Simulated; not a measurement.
# Hg2Bi2Cl2O4, r2SCAN: a self-consistent calculation at fixed positions

Program: an electronic-structure code (development build), plane waves with its own PAW datasets. The cell is a known structure type with other elements put in, at an estimated volume. It was generated, and needn't be a real material.

## Input

Lengths are in Å, energies in eV and positions fractional. Keys for the starting density, mixing and convergence are left out.

```yaml
crystal:
  lattice:
    - [-5.464903, 0.0, 0.0]
    - [0.0, -5.414401, 0.0]
    - [2.732451, 0.0, 6.033536]
  atoms:
    - { symbol: Hg, position: [0.385, 0.75, 0.77] }
    - { symbol: Hg, position: [0.615, 0.25, 0.23] }
    - { symbol: Bi, position: [0.09, 0.75, 0.18] }
    - { symbol: Bi, position: [0.91, 0.25, 0.82] }
    - { symbol: Cl, position: [0.75, 0.75, 0.5] }
    - { symbol: Cl, position: [0.25, 0.25, 0.5] }
    - { symbol: O, position: [0.75, 0.0, 0.0] }
    - { symbol: O, position: [0.25, 0.5, 0.0] }
    - { symbol: O, position: [0.25, 0.0, 0.0] }
    - { symbol: O, position: [0.75, 0.5, 0.0] }
kpoints:
  mp_grid: { grid: [4, 4, 3], shift: [0.0, 0.5, 0.0] }
magnetization:
  spin_polarized: false
scf:
  occupations: { method: fermi_dirac, width: 0.1331 }
  lower_state_search: "off"
hamiltonian:
  pseudopotentials: { kind: paw }
  xc: r2scan
basis:
  ecutwfc: 500
```

## Result

- Free energy: -56917.4185 eV per cell, -5691.7419 eV per atom (its zero depends on the PAW datasets)
- Energy extrapolated to zero smearing: -56917.4152 eV per cell
- Valence electrons: 108
- k-points at the start of the run: 14
- Spin: not polarised

Electrons near each atom are the smooth valence density's integral over a sphere (radii in Å: Hg 1.40, Bi 1.40, Cl 1.28, O 0.95). The spheres may overlap, only waves up to 11 Å⁻¹ are summed, and the values aren't ionic charges.

| Atom | Electrons |
|---|---|
| Hg 1 | 18.33 |
| Hg 2 | 18.33 |
| Bi 3 | 12.78 |
| Bi 4 | 12.78 |
| Cl 5 | 6.18 |
| Cl 6 | 6.18 |
| O 7 | 5.66 |
| O 8 | 5.66 |
| O 9 | 5.66 |
| O 10 | 5.66 |

Long-wave Fourier components of the smooth valence density, as its integral over the cell times exp(-iG·r), in electrons:

| h k l | d, Å | Re | Im |
|---|---|---|---|
| 0 0 1 | 6.034 | 25.6 | 0.00 |
| 1 0 0 | 4.978 | -5.63 | 0.00 |
| 1 0 -1 | 4.978 | -5.63 | 0.00 |
| 0 1 1 | 4.030 | -11.7 | 0.00 |
| 0 1 -1 | 4.030 | 11.7 | 0.00 |
| 1 1 0 | 3.665 | 20.1 | 0.00 |
| 1 1 -1 | 3.665 | -20.1 | 0.00 |
| 1 -1 0 | 3.665 | -20.1 | 0.00 |
| 1 -1 -1 | 3.665 | 20.1 | 0.00 |
| 1 0 1 | 3.240 | 12.6 | 0.00 |
| 1 0 -2 | 3.240 | 12.6 | 0.00 |
| 0 0 2 | 3.017 | -9.30 | 0.00 |
| 1 1 1 | 2.780 | 39.9 | 0.00 |
| 1 1 -2 | 2.780 | -39.9 | 0.00 |

This state isn't known to be the ground state.
